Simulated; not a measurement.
# LaZn, PBE: a self-consistent calculation at fixed positions

Program: an electronic-structure code (development build), plane waves with its own PAW datasets. The cell matches entry 1538183 of the Crystallography Open Database, at 1.038 times its volume per atom.

## Input

Lengths are in Å, energies in eV and positions fractional. Keys for the starting density, mixing and convergence are left out.

```yaml
crystal:
  lattice:
    - [3.806665, 0.0, 0.0]
    - [0.0, 3.806665, 0.0]
    - [0.0, 0.0, 3.806665]
  atoms:
    - { symbol: La, position: [0.0, 0.0, 0.0] }
    - { symbol: Zn, position: [0.5, 0.5, 0.5] }
kpoints:
  mp_grid: { grid: [5, 5, 5], shift: [0.5, 0.5, 0.5] }
magnetization:
  spin_polarized: false
scf:
  occupations: { method: methfessel_paxton, width: 0.018 }
  lower_state_search: "off"
hamiltonian:
  pseudopotentials: { kind: paw }
  xc: pbe
basis:
  ecutwfc: 420
```

## Result

- Free energy: -9569.6993 eV per cell, -4784.8497 eV per atom (its zero depends on the PAW datasets)
- Energy extrapolated to zero smearing: -9569.6994 eV per cell
- Valence electrons: 23
- k-points at the start of the run: 10
- Spin: not polarised

Electrons near each atom are the smooth valence density's integral over a sphere (radii in Å: La 1.40, Zn 1.40). The spheres may overlap, only waves up to 11 Å⁻¹ are summed, and the values aren't ionic charges.

| Atom | Electrons |
|---|---|
| La 1 | 8.22 |
| Zn 2 | 11.14 |

Long-wave Fourier components of the smooth valence density, as its integral over the cell times exp(-iG·r), in electrons:

| h k l | d, Å | Re | Im |
|---|---|---|---|
| 0 0 1 | 3.807 | -3.93 | 0.00 |
| 0 1 0 | 3.807 | -3.93 | 0.00 |
| 1 0 0 | 3.807 | -3.93 | 0.00 |
| 0 1 1 | 2.692 | 11.1 | 0.00 |
| 0 1 -1 | 2.692 | 11.1 | 0.00 |
| 1 0 1 | 2.692 | 11.1 | 0.00 |
| 1 0 -1 | 2.692 | 11.1 | 0.00 |
| 1 1 0 | 2.692 | 11.1 | 0.00 |
| 1 -1 0 | 2.692 | 11.1 | 0.00 |
| 1 1 1 | 2.198 | -4.74 | 0.00 |
| 1 1 -1 | 2.198 | -4.74 | 0.00 |
| 1 -1 1 | 2.198 | -4.74 | 0.00 |
| 1 -1 -1 | 2.198 | -4.74 | 0.00 |
| 0 0 2 | 1.903 | 7.26 | 0.00 |

This state isn't known to be the ground state.
